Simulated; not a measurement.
# Ga2Ge2Li2, r2SCAN: a self-consistent calculation at fixed positions

Program: an electronic-structure code (development build), plane waves with its own PAW datasets. The cell is strained, with displaced atoms. It was generated, and needn't be a real material.

## Input

Lengths are in Å, energies in eV and positions fractional. Keys for the starting density, mixing and convergence are left out.

```yaml
crystal:
  lattice:
    - [4.188011, 0.000337, -0.003855]
    - [-2.093713, 3.619029, 0.006235]
    - [-0.006263, 0.008082, 6.815093]
  atoms:
    - { symbol: Ga, position: [0.343184, 0.670653, 0.061457] }
    - { symbol: Ga, position: [0.66697, 0.357488, 0.554226] }
    - { symbol: Ge, position: [0.32372, 0.678766, 0.441105] }
    - { symbol: Ge, position: [0.65387, 0.345221, 0.941682] }
    - { symbol: Li, position: [0.989495, 0.986647, 0.258628] }
    - { symbol: Li, position: [0.004307, 0.012942, 0.763589] }
kpoints:
  mp_grid: { grid: [5, 5, 3], shift: [0.0, 0.0, 0.5] }
magnetization:
  spin_polarized: false
scf:
  occupations: { method: fermi_dirac, width: 0.0541 }
  lower_state_search: "off"
hamiltonian:
  pseudopotentials: { kind: paw }
  xc: r2scan
basis:
  ecutwfc: 500
```

## Result

- Free energy: -16598.3803 eV per cell, -2766.3967 eV per atom (its zero depends on the PAW datasets)
- Energy extrapolated to zero smearing: -16598.3785 eV per cell
- Valence electrons: 60
- k-points at the start of the run: 38
- Spin: not polarised

Electrons near each atom are the smooth valence density's integral over a sphere (radii in Å: Ga 1.40, Ge 1.40, Li 1.40). The spheres may overlap, only waves up to 11 Å⁻¹ are summed, and the values aren't ionic charges.

| Atom | Electrons |
|---|---|
| Ga 1 | 12.24 |
| Ga 2 | 12.23 |
| Ge 3 | 13.20 |
| Ge 4 | 13.17 |
| Li 5 | 2.68 |
| Li 6 | 2.65 |

Long-wave Fourier components of the smooth valence density, as the integral over the cell of the density times exp(-iG·r), in electrons:

| h k l | d, Å | Re | Im |
|---|---|---|---|
| 0 0 1 | 6.815 | -0.09 | -0.55 |
| 1 0 0 | 3.625 | -17.4 | -0.36 |
| 1 -1 0 | 3.625 | -14.8 | -1.95 |
| 0 1 0 | 3.619 | -17.7 | 1.80 |
| 0 0 2 | 3.408 | 26.1 | 1.67 |
| 1 -1 -1 | 3.204 | -10.6 | -1.67 |
| 1 0 -1 | 3.201 | 10.3 | 1.22 |
| 1 0 1 | 3.200 | -13.2 | 1.14 |
| 0 1 1 | 3.200 | 12.4 | -2.43 |
| 1 -1 1 | 3.196 | 13.8 | 1.22 |
| 0 1 -1 | 3.193 | -12.0 | -0.94 |
| 1 -1 -2 | 2.486 | -15.4 | -1.09 |
| 0 1 2 | 2.484 | -15.7 | 1.25 |
| 1 0 -2 | 2.483 | -16.2 | -0.16 |

This state isn't known to be the ground state.
